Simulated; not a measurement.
# O8Be6Sr2, PBE: a self-consistent calculation at fixed positions

Program: an electronic-structure code (development build), plane waves with its own PAW datasets. The cell is a slab in vacuum. It was generated, and needn't be a real material.

## Input

Lengths are in Å, energies in eV and positions fractional. Keys for the starting density, mixing and convergence are left out.

```yaml
crystal:
  lattice:
    - [4.692644, 0.0, 0.0]
    - [0.003523, 9.118741, 0.0]
    - [0.0, 0.0, 18.04617379]
  atoms:
    - { symbol: O, position: [0.741061, 0.248922, 0.57774686] }
    - { symbol: O, position: [0.744675, 0.747053, 0.42670251] }
    - { symbol: Be, position: [0.260602, 0.997849, 0.49938143] }
    - { symbol: Be, position: [0.254989, 0.497719, 0.4999211] }
    - { symbol: O, position: [0.58148, 0.002388, 0.50219452] }
    - { symbol: O, position: [0.110078, 0.499971, 0.57740409] }
    - { symbol: O, position: [0.089309, 0.001021, 0.42449208] }
    - { symbol: O, position: [0.585053, 0.501762, 0.50925608] }
    - { symbol: O, position: [0.094488, 0.994631, 0.57735635] }
    - { symbol: O, position: [0.093277, 0.49716, 0.42305736] }
    - { symbol: Sr, position: [0.749875, 0.24788, 0.4204783] }
    - { symbol: Sr, position: [0.74441, 0.751347, 0.5795217] }
    - { symbol: Be, position: [0.745141, 0.582707, 0.42842829] }
    - { symbol: Be, position: [0.757492, 0.923949, 0.42989152] }
    - { symbol: Be, position: [0.743556, 0.079217, 0.57308931] }
    - { symbol: Be, position: [0.777105, 0.433665, 0.57701292] }
kpoints:
  mp_grid: { grid: [4, 2, 1], shift: [0.5, 0.5, 0.0] }
magnetization:
  spin_polarized: false
scf:
  occupations: { method: fermi_dirac }
hamiltonian:
  pseudopotentials: { kind: paw }
  xc: pbe
basis:
  ecutwfc: 420
```

## Result

- Free energy: -12197.4978 eV per cell, -762.3436 eV per atom (its zero depends on the PAW datasets)
- Energy extrapolated to zero smearing: -12197.4977 eV per cell
- Valence electrons: 80
- k-points at the start of the run: 4
- Spin: not polarised

Electrons near each atom are the smooth valence density's integral over a sphere (radii in Å: O 0.95, Be 1.31, Sr 1.40). The spheres may overlap, only waves up to 11 Å⁻¹ are summed, and the values aren't ionic charges.

| Atom | Electrons |
|---|---|
| O 1 | 5.70 |
| O 2 | 5.76 |
| Be 3 | 4.51 |
| Be 4 | 4.46 |
| O 5 | 5.86 |
| O 6 | 5.70 |
| O 7 | 5.69 |
| O 8 | 5.81 |
| O 9 | 5.64 |
| O 10 | 5.65 |
| Sr 11 | 7.94 |
| Sr 12 | 7.96 |
| Be 13 | 3.28 |
| Be 14 | 3.24 |
| Be 15 | 3.43 |
| Be 16 | 3.28 |

Long-wave Fourier components of the smooth valence density, as its integral over the cell times exp(-iG·r), in electrons:

| h k l | d, Å | Re | Im |
|---|---|---|---|
| 0 0 1 | 18.046 | -71.6 | 0.79 |
| 0 1 0 | 9.119 | 0.09 | 0.13 |
| 0 0 2 | 9.023 | 49.3 | -1.31 |
| 0 1 1 | 8.139 | -1.26 | -0.41 |
| 0 1 -1 | 8.139 | 1.01 | 0.00 |
| 0 1 2 | 6.414 | 1.83 | 0.82 |
| 0 1 -2 | 6.414 | -1.41 | -0.06 |
| 0 0 3 | 6.015 | -20.9 | 1.45 |
| 0 1 3 | 5.021 | -1.50 | -1.25 |
| 0 1 -3 | 5.021 | 0.89 | 0.15 |
| 1 0 0 | 4.693 | 8.55 | 18.9 |
| 0 2 0 | 4.559 | 13.0 | -0.23 |
| 1 0 1 | 4.542 | -6.36 | -17.6 |
| 1 0 -1 | 4.542 | -6.29 | -16.4 |

This state isn't known to be the ground state.
